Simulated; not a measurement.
# SnI4Pd2Si2Nd, a composed functional: a self-consistent calculation at fixed positions

Program: an electronic-structure code (development build), plane waves with its own PAW datasets. The cell is a stack of two films. It was generated, and needn't be a real material.

## Input

Lengths are in Å, energies in eV and positions fractional. Keys for the starting density, mixing and convergence are left out.

```yaml
crystal:
  lattice:
    - [5.743684, 0.03262, -0.064142]
    - [-0.033313, -5.870366, 0.134098]
    - [-0.105595, -0.216172, 9.462009]
  atoms:
    - { symbol: Sn, position: [0.300151, 0.014168, 0.324475] }
    - { symbol: I, position: [0.510845, 0.263907, 0.47888] }
    - { symbol: I, position: [0.071643, 0.791758, 0.486156] }
    - { symbol: I, position: [0.030026, 0.259907, 0.182156] }
    - { symbol: I, position: [0.569857, 0.769868, 0.165047] }
    - { symbol: Pd, position: [0.331532, 0.857756, 0.755127] }
    - { symbol: Pd, position: [0.369504, 0.38416, 0.737664] }
    - { symbol: Si, position: [0.33168, 0.637725, 0.921001] }
    - { symbol: Si, position: [0.674103, 0.125852, 0.814659] }
    - { symbol: Nd, position: [0.876713, 0.641073, 0.74866] }
kpoints:
  mp_grid: { grid: [3, 3, 2], shift: [0.5, 0.0, 0.5] }
magnetization:
  spin_polarized: false
scf:
  occupations: { method: fermi_dirac }
  lower_state_search: "off"
hamiltonian:
  pseudopotentials: { kind: paw }
  xc: { exchange: { slater: 0.42, pbe: 0.58 }, correlation: pbe }
basis:
  ecutwfc: 420
```

## Result

- Free energy: -57874.4201 eV per cell, -5787.4420 eV per atom (its zero depends on the PAW datasets)
- Energy extrapolated to zero smearing: -57874.0230 eV per cell
- Valence electrons: 140
- k-points at the start of the run: 9
- Spin: not polarised

Electrons near each atom are the smooth valence density's integral over a sphere (radii in Å: Sn 1.40, I 1.40, Pd 1.40, Si 1.40, Nd 1.40). The spheres may overlap, only waves up to 11 Å⁻¹ are summed, and the values aren't ionic charges.

| Atom | Electrons |
|---|---|
| Sn 1 | 12.87 |
| I 2 | 15.25 |
| I 3 | 15.33 |
| I 4 | 15.17 |
| I 5 | 15.10 |
| Pd 6 | 17.58 |
| Pd 7 | 17.38 |
| Si 8 | 3.95 |
| Si 9 | 3.01 |
| Nd 10 | 11.55 |

Long-wave Fourier components of the smooth valence density, as its integral over the cell times exp(-iG·r), in electrons:

| h k l | d, Å | Re | Im |
|---|---|---|---|
| 0 0 1 | 9.453 | -19.2 | 8.52 |
| 0 1 0 | 5.865 | 6.40 | 8.82 |
| 1 0 0 | 5.742 | -17.3 | -30.7 |
| 0 1 1 | 5.089 | -17.7 | -14.0 |
| 1 0 -1 | 4.956 | -8.11 | 20.9 |
| 0 1 -1 | 4.886 | 5.00 | 21.9 |
| 1 0 1 | 4.861 | 10.3 | 0.88 |
| 0 0 2 | 4.726 | -35.6 | -4.98 |
| 1 -1 0 | 4.125 | -0.45 | -17.6 |
| 1 1 0 | 4.082 | -4.22 | -5.79 |
| 1 -1 -1 | 3.849 | -15.0 | 43.8 |
| 1 1 1 | 3.769 | -38.7 | -18.0 |
| 0 1 2 | 3.765 | 2.73 | 5.18 |
| 1 1 -1 | 3.726 | 17.6 | -36.1 |

This state isn't known to be the ground state.
